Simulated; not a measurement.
# Al4Zr2, a composed functional: a self-consistent calculation at fixed positions

Program: an electronic-structure code (development build), plane waves with its own PAW datasets. The cell is a known structure type with other elements put in, at an estimated volume. It was generated, and needn't be a real material.

## Input

Lengths are in Å, energies in eV and positions fractional. Keys for the starting density, mixing and convergence are left out.

```yaml
crystal:
  lattice:
    - [1.595578, 2.763617, 0.0]
    - [-1.595578, 2.763617, 0.0]
    - [0.0, -1.842411, 11.447978]
  atoms:
    - { symbol: Al, position: [0.29, 0.29, 0.87] }
    - { symbol: Al, position: [0.71, 0.71, 0.13] }
    - { symbol: Al, position: [0.123, 0.123, 0.369] }
    - { symbol: Al, position: [0.877, 0.877, 0.631] }
    - { symbol: Zr, position: [0.417, 0.417, 0.251] }
    - { symbol: Zr, position: [0.583, 0.583, 0.749] }
kpoints:
  mp_grid: { grid: [4, 4, 1], shift: [0, 0, 0] }
magnetization:
  spin_polarized: false
scf:
  occupations: { method: cold, width: 0.1968 }
hamiltonian:
  pseudopotentials: { kind: paw }
  xc:
    exchange: pbe
    correlation: pbe
    exx: { coeff: 0.381, omega: 0.307 }
basis:
  ecutwfc: 420
```

## Result

The hybrid ran on the mesh above. Its free energy and density were then corrected to a 6×6×2 mesh, by adding the change that a PBE run showed between the two meshes.

- Free energy: -10513.4400 eV per cell, -1752.2400 eV per atom (its zero depends on the PAW datasets)
- Valence electrons: 36
- k-points at the start of the run: 7
- Spin: not polarised

Electrons near each atom are the smooth valence density's integral over a sphere (radii in Å: Al 1.40, Zr 1.40). The spheres may overlap, only waves up to 11 Å⁻¹ are summed, and the values aren't ionic charges.

| Atom | Electrons |
|---|---|
| Al 1 | 2.71 |
| Al 2 | 2.71 |
| Al 3 | 2.78 |
| Al 4 | 2.78 |
| Zr 5 | 11.29 |
| Zr 6 | 11.29 |

Long-wave Fourier components of the smooth valence density, as its integral over the cell times exp(-iG·r), in electrons:

| h k l | d, Å | Re | Im |
|---|---|---|---|
| 0 0 1 | 11.448 | -0.11 | 0.00 |
| 0 0 2 | 5.724 | -20.3 | 0.00 |
| 0 0 3 | 3.816 | 0.34 | 0.00 |
| 0 0 4 | 2.862 | 9.78 | 0.00 |
| 0 1 0 | 2.755 | -9.09 | 0.00 |
| 1 1 -1 | 2.755 | -9.05 | 0.00 |
| 1 0 0 | 2.755 | -9.09 | 0.00 |
| 0 1 -1 | 2.728 | 5.00 | 0.00 |
| 1 1 0 | 2.728 | 4.98 | 0.00 |
| 1 0 -1 | 2.728 | 5.00 | 0.00 |
| 0 1 1 | 2.631 | -5.00 | 0.00 |
| 1 0 1 | 2.631 | -5.00 | 0.00 |
| 1 1 -2 | 2.631 | -4.99 | 0.00 |
| 0 1 -2 | 2.564 | 7.79 | 0.00 |

This state isn't known to be the ground state.
